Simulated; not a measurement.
# B3BiO6, PBE: a self-consistent calculation at fixed positions

Program: an electronic-structure code (development build), plane waves with its own PAW datasets. The cell is a slab in vacuum. It was generated, and needn't be a real material.

## Input

Lengths are in Å, energies in eV and positions fractional. Keys for the starting density, mixing and convergence are left out.

```yaml
crystal:
  lattice:
    - [4.337008, 0.0, 0.0]
    - [1.317229, 6.492511, 0.0]
    - [0.0, 0.0, 19.17606899]
  atoms:
    - { symbol: B, position: [0.570938, 0.589956, 0.57430488] }
    - { symbol: B, position: [0.35249, 0.339024, 0.48635646] }
    - { symbol: B, position: [0.983494, 0.773821, 0.59635498] }
    - { symbol: Bi, position: [0.029826, 0.003373, 0.41906461] }
    - { symbol: O, position: [0.477849, 0.513874, 0.50315972] }
    - { symbol: O, position: [0.866814, 0.626375, 0.56830216] }
    - { symbol: O, position: [0.287818, 0.192815, 0.52950793] }
    - { symbol: O, position: [0.511417, 0.888947, 0.40364502] }
    - { symbol: O, position: [0.312915, 0.763316, 0.59597493] }
    - { symbol: O, position: [0.241897, 0.329168, 0.41306118] }
kpoints:
  mp_grid: { grid: [4, 3, 1], shift: [0.5, 0.0, 0.0] }
magnetization:
  spin_polarized: false
scf:
  occupations: { method: fermi_dirac }
hamiltonian:
  pseudopotentials: { kind: paw }
  xc: pbe
basis:
  ecutwfc: 420
efield:
  axis: 3
  dipole_correction: true
```

## Result

- Free energy: -16264.7867 eV per cell, -1626.4787 eV per atom (its zero depends on the PAW datasets)
- Energy extrapolated to zero smearing: -16264.6543 eV per cell
- Valence electrons: 60
- k-points at the start of the run: 6
- Spin: not polarised

Electrons near each atom are the smooth valence density's integral over a sphere (radii in Å: B 1.15, Bi 1.40, O 0.95). The spheres may overlap, only waves up to 11 Å⁻¹ are summed, and the values aren't ionic charges.

| Atom | Electrons |
|---|---|
| B 1 | 4.31 |
| B 2 | 4.90 |
| B 3 | 4.28 |
| Bi 4 | 12.53 |
| O 5 | 5.84 |
| O 6 | 6.05 |
| O 7 | 5.72 |
| O 8 | 5.47 |
| O 9 | 5.85 |
| O 10 | 5.58 |

Long-wave Fourier components of the smooth valence density, as the integral over the cell of the density times exp(-iG·r), in electrons:

| h k l | d, Å | Re | Im |
|---|---|---|---|
| 0 0 1 | 19.176 | -52.9 | -3.91 |
| 0 0 2 | 9.588 | 34.5 | 6.08 |
| 0 1 0 | 6.492 | 4.17 | 4.64 |
| 0 0 3 | 6.392 | -11.7 | -5.53 |
| 0 1 1 | 6.150 | -8.96 | -11.4 |
| 0 1 -1 | 6.150 | 3.89 | 5.58 |
| 0 1 2 | 5.376 | 8.83 | 12.8 |
| 0 1 -2 | 5.376 | -12.1 | -15.6 |
| 0 0 4 | 4.794 | -7.76 | 2.42 |
| 0 1 3 | 4.555 | -4.31 | -9.10 |
| 0 1 -3 | 4.555 | 17.3 | 21.9 |
| 1 0 0 | 4.250 | -1.00 | -14.3 |
| 1 0 1 | 4.150 | -0.39 | 11.1 |
| 1 0 -1 | 4.150 | 3.20 | 14.2 |

This state isn't known to be the ground state.
